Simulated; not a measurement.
# Cu8Cd2Ho2, r2SCAN: a self-consistent calculation at fixed positions

Program: an electronic-structure code (development build), plane waves with its own PAW datasets. The cell matches entry 7222713 of the Crystallography Open Database, at 0.967 times its volume per atom.

## Input

Lengths are in Å, energies in eV and positions fractional. Keys for the starting density, mixing and convergence are left out.

```yaml
crystal:
  lattice:
    - [3.57489041, 3.57489041, 7.14978082]
    - [-3.57489041, 3.57489041, 0.0]
    - [3.57489041, 3.57489041, 0.0]
  atoms:
    - { symbol: Cu, position: [0.37423, 0.0, 0.37423], spin: 1.0 }
    - { symbol: Cu, position: [0.87423, 0.5, 0.37423], spin: -1.0 }
    - { symbol: Cu, position: [0.12577, 0.75154, 0.37423], spin: 1.0 }
    - { symbol: Cu, position: [0.62577, 0.25154, 0.37423], spin: -1.0 }
    - { symbol: Cu, position: [0.37423, 0.0, 0.87731], spin: 1.0 }
    - { symbol: Cu, position: [0.87423, 0.5, 0.87731], spin: -1.0 }
    - { symbol: Cu, position: [0.12577, 0.24846, 0.37423], spin: 1.0 }
    - { symbol: Cu, position: [0.62577, 0.74846, 0.37423], spin: -1.0 }
    - { symbol: Cd, position: [0.0, 0.0, 0.0] }
    - { symbol: Cd, position: [0.5, 0.5, 0.0] }
    - { symbol: Ho, position: [0.25, 0.5, 0.75], spin: 4.0 }
    - { symbol: Ho, position: [0.75, 0.0, 0.75], spin: -4.0 }
kpoints:
  mp_grid: { grid: [3, 4, 4], shift: [0.0, 0.5, 0.0] }
magnetization:
  spin_polarized: true
scf:
  occupations: { method: fermi_dirac }
hamiltonian:
  pseudopotentials: { kind: paw }
  xc: r2scan
basis:
  ecutwfc: 500
```

## Result

- Free energy: -92253.3386 eV per cell, -7687.7782 eV per atom (its zero depends on the PAW datasets)
- Energy extrapolated to zero smearing: -92253.2522 eV per cell
- Valence electrons: 234
- k-points at the start of the run: 24 (the crystal's symmetry wasn't imposed)
- Spin: collinear

Electrons near each atom are the smooth valence density's integral over a sphere (radii in Å: Cu 1.40, Cd 1.40, Ho 1.40). The spheres may overlap, only waves up to 11 Å⁻¹ are summed, and the values aren't ionic charges. The spin moments are the program's own, from other spheres that don't overlap.

| Atom | Electrons | Spin moment, μB |
|---|---|---|
| Cu 1 | 18.76 | 0.00 |
| Cu 2 | 18.76 | 0.00 |
| Cu 3 | 18.76 | 0.00 |
| Cu 4 | 18.76 | 0.00 |
| Cu 5 | 18.76 | 0.00 |
| Cu 6 | 18.76 | 0.00 |
| Cu 7 | 18.76 | 0.00 |
| Cu 8 | 18.76 | 0.00 |
| Cd 9 | 18.83 | 0.00 |
| Cd 10 | 18.83 | 0.00 |
| Ho 11 | 18.81 | 3.95 |
| Ho 12 | 18.81 | -3.95 |

Long-wave Fourier components of the smooth valence density, as its integral over the cell times exp(-iG·r), in electrons:

| h k l | d, Å | Re | Im |
|---|---|---|---|
| 0 0 1 | 4.128 | -13.7 | -14.9 |
| 1 1 0 | 4.128 | -13.7 | -14.9 |
| 1 -1 0 | 4.128 | -13.7 | -14.9 |
| 2 0 1 | 4.128 | -13.7 | 14.8 |
| 1 1 1 | 3.575 | -1.15 | 0.00 |
| 1 -1 1 | 3.575 | -1.15 | 0.00 |
| 2 0 0 | 3.575 | -1.15 | 0.00 |
| 3 1 1 | 2.528 | 47.1 | 0.00 |
| 3 -1 1 | 2.528 | 47.1 | 0.00 |
| 0 2 0 | 2.528 | 47.1 | 0.00 |
| 1 1 -1 | 2.528 | 47.0 | 0.00 |
| 1 -1 -1 | 2.528 | 47.1 | 0.00 |
| 2 0 2 | 2.528 | 47.1 | 0.00 |
| 0 2 1 | 2.156 | 54.3 | 54.0 |

This state isn't known to be the ground state. An open f shell has many self-consistent states, and a run often ends in a higher one.
